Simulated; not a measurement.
# Bi3Rb, r2SCAN: a self-consistent calculation at fixed positions

Program: an electronic-structure code (development build), plane waves with its own PAW datasets. The cell is a known structure type with other elements put in, then strained and with its atoms displaced. It was generated, and needn't be a real material.

## Input

Lengths are in Å, energies in eV and positions fractional. Keys for the starting density, mixing and convergence are left out.

```yaml
crystal:
  lattice:
    - [4.95206, 0.035908, 0.011995]
    - [0.035908, 4.865389, -0.005886]
    - [0.011995, -0.005886, 4.81616]
  atoms:
    - { symbol: Bi, position: [0.001284, 0.476509, 0.507362] }
    - { symbol: Bi, position: [0.515255, 0.015069, 0.496002] }
    - { symbol: Bi, position: [0.492759, 0.455687, 0.021107] }
    - { symbol: Rb, position: [0.007664, 0.982242, 0.01253] }
kpoints:
  mp_grid: { grid: [4, 4, 4], shift: [0.0, 0.0, 0.5] }
magnetization:
  spin_polarized: false
scf:
  occupations: { method: gaussian, width: 0.2661 }
  lower_state_search: "off"
hamiltonian:
  pseudopotentials: { kind: paw }
  xc: r2scan
basis:
  ecutwfc: 500
```

## Result

- Free energy: -40510.9351 eV per cell, -10127.7338 eV per atom (its zero depends on the PAW datasets)
- Energy extrapolated to zero smearing: -40510.8902 eV per cell
- Valence electrons: 54
- k-points at the start of the run: 32
- Spin: not polarised

Electrons near each atom are the smooth valence density's integral over a sphere (radii in Å: Bi 1.40, Rb 1.40). The spheres may overlap, only waves up to 11 Å⁻¹ are summed, and the values aren't ionic charges.

| Atom | Electrons |
|---|---|
| Bi 1 | 12.85 |
| Bi 2 | 12.85 |
| Bi 3 | 12.84 |
| Rb 4 | 7.61 |

Long-wave Fourier components of the smooth valence density, as its integral over the cell times exp(-iG·r), in electrons:

| h k l | d, Å | Re | Im |
|---|---|---|---|
| 1 0 0 | 4.952 | -4.93 | 0.17 |
| 0 1 0 | 4.865 | -4.53 | -5.19 |
| 0 0 1 | 4.816 | -5.12 | -1.77 |
| 1 1 0 | 3.496 | -4.48 | 3.69 |
| 1 0 1 | 3.461 | -4.23 | 0.03 |
| 1 -1 0 | 3.445 | -4.40 | -1.45 |
| 1 0 -1 | 3.444 | -4.13 | -2.89 |
| 0 1 -1 | 3.427 | -3.66 | 0.12 |
| 0 1 1 | 3.418 | -4.12 | 0.39 |
| 1 1 1 | 2.832 | 25.7 | 0.84 |
| 1 1 -1 | 2.827 | 24.8 | 3.58 |
| 1 -1 1 | 2.809 | 25.0 | -4.80 |
| 1 -1 -1 | 2.795 | 25.5 | -2.04 |
| 2 0 0 | 2.476 | 21.5 | -1.01 |

This state isn't known to be the ground state.
